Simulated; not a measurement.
# BaNiY2O5, PBE: a self-consistent calculation at fixed positions

Program: an electronic-structure code (development build), plane waves with its own PAW datasets. The cell is disordered. It was generated, and needn't be a real material.

## Input

Lengths are in Å, energies in eV and positions fractional. Keys for the starting density, mixing and convergence are left out.

```yaml
crystal:
  lattice:
    - [4.425367, 0.517238, 0.361863]
    - [-1.067746, 5.863771, 0.317664]
    - [-0.419522, -0.336267, 4.597254]
  atoms:
    - { symbol: Ba, position: [0.078147, 0.845024, 0.517462] }
    - { symbol: Ni, position: [0.328278, 0.052207, 0.023167] }
    - { symbol: "Y", position: [0.542975, 0.481549, 0.356223] }
    - { symbol: "Y", position: [0.843295, 0.258228, 0.861716] }
    - { symbol: O, position: [0.045768, 0.507057, 0.206906] }
    - { symbol: O, position: [0.70349, 0.784695, 0.904722] }
    - { symbol: O, position: [0.09684, 0.268008, 0.425727] }
    - { symbol: O, position: [0.579919, 0.861892, 0.247523] }
    - { symbol: O, position: [0.584284, 0.042089, 0.506311] }
kpoints:
  mp_grid: { grid: [4, 3, 4], shift: [0.0, 0.0, 0.5] }
magnetization:
  spin_polarized: false
scf:
  occupations: { method: fermi_dirac }
  lower_state_search: "off"
hamiltonian:
  pseudopotentials: { kind: paw }
  xc: pbe
basis:
  ecutwfc: 420
```

## Result

- Free energy: -22318.4181 eV per cell, -2479.8242 eV per atom (its zero depends on the PAW datasets)
- Energy extrapolated to zero smearing: -22318.3214 eV per cell
- Valence electrons: 80
- k-points at the start of the run: 24
- Spin: not polarised

Electrons near each atom are the smooth valence density's integral over a sphere (radii in Å: Ba 1.40, Ni 1.38, Y 1.40, O 0.95). The spheres may overlap, only waves up to 11 Å⁻¹ are summed, and the values aren't ionic charges.

| Atom | Electrons |
|---|---|
| Ba 1 | 7.66 |
| Ni 2 | 17.71 |
| Y 3 | 8.99 |
| Y 4 | 9.11 |
| O 5 | 5.64 |
| O 6 | 5.49 |
| O 7 | 5.58 |
| O 8 | 5.66 |
| O 9 | 5.64 |

Long-wave Fourier components of the smooth valence density, as its integral over the cell times exp(-iG·r), in electrons:

| h k l | d, Å | Re | Im |
|---|---|---|---|
| 0 1 0 | 5.958 | 14.8 | -6.10 |
| 0 0 1 | 4.628 | 5.72 | -11.2 |
| 1 0 0 | 4.462 | -6.42 | -2.78 |
| 1 -1 0 | 3.677 | -5.17 | -4.63 |
| 0 1 -1 | 3.661 | 7.82 | -8.40 |
| 0 1 1 | 3.649 | 12.4 | 3.25 |
| 1 1 0 | 3.474 | -16.2 | -13.0 |
| 1 0 -1 | 3.241 | 2.95 | -10.0 |
| 1 0 1 | 3.184 | -10.8 | -0.03 |
| 0 2 0 | 2.979 | 8.28 | 0.92 |
| 1 -1 -1 | 2.897 | -4.36 | -8.99 |
| 1 -1 1 | 2.861 | -3.16 | -10.2 |
| 1 1 -1 | 2.800 | -10.5 | -19.1 |
| 1 1 1 | 2.757 | -12.9 | -4.35 |

This state isn't known to be the ground state.
